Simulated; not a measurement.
# PbVO3, r2SCAN: a self-consistent calculation at fixed positions

Program: an electronic-structure code (development build), plane waves with its own PAW datasets. The cell matches entry 4004043 of the Crystallography Open Database, at 1.012 times its volume per atom.

## Input

Lengths are in Å, energies in eV and positions fractional. Keys for the starting density, mixing and convergence are left out.

```yaml
crystal:
  lattice:
    - [3.82234981, 0.0, 0.0]
    - [0.0, 3.82234981, 0.0]
    - [0.0, 0.0, 4.7168729]
  atoms:
    - { symbol: Pb, position: [0.0, 0.0, 0.0] }
    - { symbol: V, position: [0.5, 0.5, 0.5674] }
    - { symbol: O, position: [0.5, 0.5, 0.2102] }
    - { symbol: O, position: [0.5, 0.0, 0.6915] }
    - { symbol: O, position: [0.0, 0.5, 0.6915] }
kpoints:
  mp_grid: { grid: [5, 5, 4], shift: [0.5, 0.5, 0.5] }
magnetization:
  spin_polarized: false
scf:
  occupations: { method: fermi_dirac }
  lower_state_search: "off"
hamiltonian:
  pseudopotentials: { kind: paw }
  xc: r2scan
basis:
  ecutwfc: 500
```

## Result

- Free energy: -16546.0229 eV per cell, -3309.2046 eV per atom (its zero depends on the PAW datasets)
- Energy extrapolated to zero smearing: -16545.9679 eV per cell
- Valence electrons: 45
- k-points at the start of the run: 12
- Spin: not polarised

Electrons near each atom are the smooth valence density's integral over a sphere (radii in Å: Pb 1.40, V 1.40, O 0.95). The spheres may overlap, only waves up to 11 Å⁻¹ are summed, and the values aren't ionic charges.

| Atom | Electrons |
|---|---|
| Pb 1 | 11.88 |
| V 2 | 13.25 |
| O 3 | 5.70 |
| O 4 | 5.72 |
| O 5 | 5.72 |

Long-wave Fourier components of the smooth valence density, as its integral over the cell times exp(-iG·r), in electrons:

| h k l | d, Å | Re | Im |
|---|---|---|---|
| 0 0 1 | 4.717 | -1.69 | 9.08 |
| 0 1 0 | 3.822 | -5.29 | 0.00 |
| 1 0 0 | 3.822 | -5.29 | 0.00 |
| 0 1 1 | 2.970 | 13.7 | 0.96 |
| 0 1 -1 | 2.970 | 13.7 | -0.96 |
| 1 0 1 | 2.970 | 13.7 | 0.96 |
| 1 0 -1 | 2.970 | 13.7 | -0.96 |
| 1 1 0 | 2.703 | 9.99 | 0.00 |
| 1 -1 0 | 2.703 | 9.99 | 0.00 |
| 0 0 2 | 2.358 | 1.35 | -11.9 |
| 1 1 1 | 2.345 | 2.97 | -7.77 |
| 1 1 -1 | 2.345 | 2.97 | 7.77 |
| 1 -1 1 | 2.345 | 2.97 | -7.77 |
| 1 -1 -1 | 2.345 | 2.97 | 7.77 |

This state isn't known to be the ground state.
